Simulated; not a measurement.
# MnO, PBE: a self-consistent calculation at fixed positions

Program: an electronic-structure code (development build), plane waves with its own PAW datasets. The cell is a known structure type with other elements put in, at an estimated volume. It was generated, and needn't be a real material.

## Input

Lengths are in Å, energies in eV and positions fractional. Keys for the starting density, mixing and convergence are left out.

```yaml
crystal:
  lattice:
    - [0.0, 2.102952, 2.102952]
    - [2.102952, 0.0, 2.102952]
    - [2.102952, 2.102952, 0.0]
  atoms:
    - { symbol: Mn, position: [0.0, 0.0, 0.0] }
    - { symbol: O, position: [0.5, 0.5, 0.5] }
kpoints:
  mp_grid: { grid: [7, 7, 7], shift: [0.0, 0.0, 0.0] }
magnetization:
  spin_polarized: false
scf:
  occupations: { method: fermi_dirac }
  lower_state_search: "off"
hamiltonian:
  pseudopotentials: { kind: paw }
  xc: pbe
basis:
  ecutwfc: 420
```

## Result

- Free energy: -4464.6514 eV per cell, -2232.3257 eV per atom (its zero depends on the PAW datasets)
- Energy extrapolated to zero smearing: -4464.5587 eV per cell
- Valence electrons: 21
- k-points at the start of the run: 20
- Spin: not polarised

Electrons near each atom are the smooth valence density's integral over a sphere (radii in Å: Mn 1.40, O 0.95). The spheres may overlap, only waves up to 11 Å⁻¹ are summed, and the values aren't ionic charges.

| Atom | Electrons |
|---|---|
| Mn 1 | 14.78 |
| O 2 | 5.70 |

Long-wave Fourier components of the smooth valence density, as its integral over the cell times exp(-iG·r), in electrons:

| h k l | d, Å | Re | Im |
|---|---|---|---|
| 1 1 1 | 2.428 | 5.27 | 0.00 |
| 0 0 1 | 2.428 | 5.27 | 0.00 |
| 0 1 0 | 2.428 | 5.27 | 0.00 |
| 1 0 0 | 2.428 | 5.27 | 0.00 |
| 0 1 1 | 2.103 | 11.1 | 0.00 |
| 1 0 1 | 2.103 | 11.1 | 0.00 |
| 1 1 0 | 2.103 | 11.1 | 0.00 |
| 0 1 -1 | 1.487 | 6.95 | 0.00 |
| 1 0 -1 | 1.487 | 6.95 | 0.00 |
| 1 1 2 | 1.487 | 6.95 | 0.00 |
| 1 2 1 | 1.487 | 6.95 | 0.00 |
| 1 -1 0 | 1.487 | 6.95 | 0.00 |
| 2 1 1 | 1.487 | 6.95 | 0.00 |
| 0 2 1 | 1.268 | 2.69 | 0.00 |

This state isn't known to be the ground state.
